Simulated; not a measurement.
# Ni2Mn2O8, PBE +U: a self-consistent calculation at fixed positions

Program: an electronic-structure code (development build), plane waves with its own PAW datasets. The cell is a known structure type with other elements put in, at an estimated volume. It was generated, and needn't be a real material.

## Input

Lengths are in Å, energies in eV and positions fractional. Keys for the starting density, mixing and convergence are left out.

```yaml
crystal:
  lattice:
    - [2.7647487, 4.15418448, 0.0]
    - [2.7647487, -4.15418448, 0.0]
    - [0.0, 0.0, -6.20026026]
  atoms:
    - { symbol: Ni, position: [0.0, 0.0, 0.0] }
    - { symbol: Ni, position: [0.0, 0.0, 0.5] }
    - { symbol: Mn, position: [0.355, 0.645, 0.75] }
    - { symbol: Mn, position: [0.645, 0.355, 0.25] }
    - { symbol: O, position: [0.24, 0.76, 0.97] }
    - { symbol: O, position: [0.76, 0.24, 0.47] }
    - { symbol: O, position: [0.76, 0.24, 0.03] }
    - { symbol: O, position: [0.24, 0.76, 0.53] }
    - { symbol: O, position: [0.24, 0.28, 0.75] }
    - { symbol: O, position: [0.76, 0.72, 0.25] }
    - { symbol: O, position: [0.28, 0.24, 0.25] }
    - { symbol: O, position: [0.72, 0.76, 0.75] }
kpoints:
  mp_grid: { grid: [4, 4, 3], shift: [0.0, 0.0, 0.0] }
magnetization:
  spin_polarized: true
scf:
  occupations: { method: fermi_dirac }
hamiltonian:
  pseudopotentials: { kind: paw }
  xc: pbe
  hubbard:
    projectors: all-electron-ortho-atomic
    sites:
      - { species: Mn, l: d, u_eff: 3.76 }
      - { species: Ni, l: d, u_eff: 1.73 }
basis:
  ecutwfc: 420
```

## Result

- Free energy: -24000.8618 eV per cell, -2000.0718 eV per atom (its zero depends on the PAW datasets)
- Energy extrapolated to zero smearing: -24000.7904 eV per cell
- Valence electrons: 114
- k-points at the start of the run: 14
- Spin: collinear
- Total spin moment of the cell: about 1.9 μB

Electrons near each atom are the smooth valence density's integral over a sphere (radii in Å: Ni 1.38, Mn 1.40, O 0.95). The spheres may overlap, only waves up to 11 Å⁻¹ are summed, and the values aren't ionic charges. The spin moments are the program's own, from other spheres that don't overlap.

| Atom | Electrons | Spin moment, μB |
|---|---|---|
| Ni 1 | 17.51 | 1.55 |
| Ni 2 | 17.51 | 1.55 |
| Mn 3 | 17.40 | -1.14 |
| Mn 4 | 17.40 | -1.14 |
| O 5 | 5.62 | 0.21 |
| O 6 | 5.62 | 0.21 |
| O 7 | 5.62 | 0.21 |
| O 8 | 5.62 | 0.21 |
| O 9 | 5.68 | 0.11 |
| O 10 | 5.68 | 0.11 |
| O 11 | 5.68 | 0.11 |
| O 12 | 5.68 | 0.11 |

Long-wave Fourier components of the smooth valence density, as its integral over the cell times exp(-iG·r), in electrons:

| h k l | d, Å | Re | Im |
|---|---|---|---|
| 0 1 0 | 4.603 | 16.0 | 0.00 |
| 1 0 0 | 4.603 | 16.0 | 0.00 |
| 1 -1 0 | 4.154 | 23.8 | 0.00 |
| 0 1 1 | 3.696 | -21.6 | 0.00 |
| 0 1 -1 | 3.696 | 21.6 | 0.00 |
| 1 0 1 | 3.696 | 21.6 | 0.00 |
| 1 0 -1 | 3.696 | -21.6 | 0.00 |
| 1 -1 1 | 3.451 | -25.4 | 0.00 |
| 1 -1 -1 | 3.451 | 25.4 | 0.00 |
| 0 0 2 | 3.100 | 5.12 | 0.00 |
| 1 1 0 | 2.765 | 45.1 | 0.00 |
| 0 1 2 | 2.571 | 38.1 | 0.00 |
| 0 1 -2 | 2.571 | 38.1 | 0.00 |
| 1 0 2 | 2.571 | 38.1 | 0.00 |

This state isn't known to be the ground state.
